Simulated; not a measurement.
# Au4Pb2P4, PBE: a self-consistent calculation at fixed positions

Program: an electronic-structure code (development build), plane waves with its own PAW datasets. The cell matches entry 1510454 of the Crystallography Open Database, at 1.018 times its volume per atom.

## Input

Lengths are in Å, energies in eV and positions fractional. Keys for the starting density, mixing and convergence are left out.

```yaml
crystal:
  lattice:
    - [3.255428, 0.0, 0.0]
    - [1.627714, -5.719179, 0.0]
    - [0.0, 0.0, -11.284358]
  atoms:
    - { symbol: Au, position: [0.22403, 0.55194, 0.75] }
    - { symbol: Au, position: [0.77597, 0.44806, 0.25] }
    - { symbol: Au, position: [0.0, 0.0, 0.0] }
    - { symbol: Au, position: [0.0, 0.0, 0.5] }
    - { symbol: Pb, position: [0.47665, 0.0467, 0.75] }
    - { symbol: Pb, position: [0.52335, 0.9533, 0.25] }
    - { symbol: P, position: [0.20138, 0.59724, 0.95605] }
    - { symbol: P, position: [0.79862, 0.40276, 0.45605] }
    - { symbol: P, position: [0.79862, 0.40276, 0.04395] }
    - { symbol: P, position: [0.20138, 0.59724, 0.54395] }
kpoints:
  mp_grid: { grid: [6, 3, 2], shift: [0.5, 0.5, 0.0] }
magnetization:
  spin_polarized: false
scf:
  occupations: { method: gaussian, width: 0.2273 }
  lower_state_search: "off"
hamiltonian:
  pseudopotentials: { kind: paw }
  xc: pbe
basis:
  ecutwfc: 420
```

## Result

- Free energy: -79434.4318 eV per cell, -7943.4432 eV per atom (its zero depends on the PAW datasets)
- Energy extrapolated to zero smearing: -79434.3790 eV per cell
- Valence electrons: 124
- k-points at the start of the run: 18
- Spin: not polarised

Electrons near each atom are the smooth valence density's integral over a sphere (radii in Å: Au 1.40, Pb 1.40, P 1.39). The spheres may overlap, only waves up to 11 Å⁻¹ are summed, and the values aren't ionic charges.

| Atom | Electrons |
|---|---|
| Au 1 | 17.99 |
| Au 2 | 17.99 |
| Au 3 | 17.94 |
| Au 4 | 17.94 |
| Pb 5 | 11.95 |
| Pb 6 | 11.95 |
| P 7 | 5.02 |
| P 8 | 5.02 |
| P 9 | 5.02 |
| P 10 | 5.02 |

Long-wave Fourier components of the smooth valence density, as its integral over the cell times exp(-iG·r), in electrons:

| h k l | d, Å | Re | Im |
|---|---|---|---|
| 0 1 0 | 5.719 | 11.4 | 0.00 |
| 0 0 2 | 5.642 | -10.2 | 0.00 |
| 0 1 1 | 5.101 | -6.00 | 0.00 |
| 0 1 -1 | 5.101 | 6.00 | 0.00 |
| 0 1 2 | 4.017 | 29.9 | 0.00 |
| 0 1 -2 | 4.017 | 29.9 | 0.00 |
| 0 1 3 | 3.143 | 0.16 | 0.00 |
| 0 1 -3 | 3.143 | -0.16 | 0.00 |
| 1 0 0 | 3.131 | 15.1 | 0.00 |
| 1 1 0 | 3.131 | 15.1 | 0.00 |
| 1 0 1 | 3.017 | 27.2 | 0.00 |
| 1 0 -1 | 3.017 | -27.2 | 0.00 |
| 1 1 1 | 3.017 | -27.2 | 0.00 |
| 1 1 -1 | 3.017 | 27.2 | 0.00 |

This state isn't known to be the ground state.
